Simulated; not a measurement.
# K2NiO2, PBE0: a self-consistent calculation at fixed positions

Program: an electronic-structure code (development build), plane waves with its own PAW datasets. The cell is strained, with displaced atoms. It was generated, and needn't be a real material.

## Input

Lengths are in Å, energies in eV and positions fractional. Keys for the starting density, mixing and convergence are left out.

```yaml
crystal:
  lattice:
    - [-0.057814, 4.190165, -0.010544]
    - [3.963606, -0.057814, 0.069996]
    - [1.839225, 2.083299, -6.302111]
  atoms:
    - { symbol: K, position: [0.660061, 0.680321, 0.684622] }
    - { symbol: K, position: [0.366157, 0.346276, 0.30245] }
    - { symbol: Ni, position: [0.999339, 0.996523, 0.000927], spin: 2.0 }
    - { symbol: O, position: [0.89659, 0.88779, 0.238479] }
    - { symbol: O, position: [0.139031, 0.151638, 0.720872] }
kpoints:
  mp_grid: { grid: [3, 3, 2], shift: [0, 0, 0] }
magnetization:
  spin_polarized: true
scf:
  occupations: { method: fermi_dirac, width: 0.0101 }
hamiltonian:
  pseudopotentials: { kind: paw }
  xc: pbe0
basis:
  ecutwfc: 420
```

## Result

The hybrid ran on the mesh above. Its free energy and density were then corrected to a 5×5×3 mesh, by adding the change that a PBE run showed between the two meshes.

- Free energy: -10050.9129 eV per cell, -2010.1826 eV per atom (its zero depends on the PAW datasets)
- Valence electrons: 48
- k-points at the start of the run: 10
- Spin: collinear
- Total spin moment of the cell: about 2.0 μB

Electrons near each atom are the smooth valence density's integral over a sphere (radii in Å: K 1.40, Ni 1.38, O 0.95). The spheres may overlap, only waves up to 11 Å⁻¹ are summed, and the values aren't ionic charges. The spin moments are the program's own, from other spheres that don't overlap.

| Atom | Electrons | Spin moment, μB |
|---|---|---|
| K 1 | 7.84 | 0.00 |
| K 2 | 7.84 | 0.00 |
| Ni 3 | 19.19 | 1.31 |
| O 4 | 5.92 | 0.27 |
| O 5 | 5.63 | 0.23 |

Long-wave Fourier components of the smooth valence density, as its integral over the cell times exp(-iG·r), in electrons:

| h k l | d, Å | Re | Im |
|---|---|---|---|
| 0 0 1 | 6.329 | 10.5 | -0.30 |
| 1 0 1 | 3.982 | 15.4 | 0.39 |
| 1 0 0 | 3.971 | 15.1 | -0.20 |
| 0 1 0 | 3.819 | 15.7 | -0.06 |
| 0 1 1 | 3.742 | 14.4 | 0.61 |
| 0 0 2 | 3.164 | -3.17 | -3.26 |
| 1 0 2 | 2.979 | 16.2 | -1.15 |
| 1 0 -1 | 2.966 | 16.5 | 0.53 |
| 0 1 -1 | 2.940 | 16.3 | 0.89 |
| 1 -1 0 | 2.919 | 31.9 | -0.12 |
| 1 1 1 | 2.838 | 31.2 | -1.88 |
| 0 1 2 | 2.838 | 15.7 | -0.75 |
| 1 -1 1 | 2.681 | 7.25 | -0.65 |
| 1 -1 -1 | 2.622 | 10.4 | -0.04 |

This state isn't known to be the ground state.
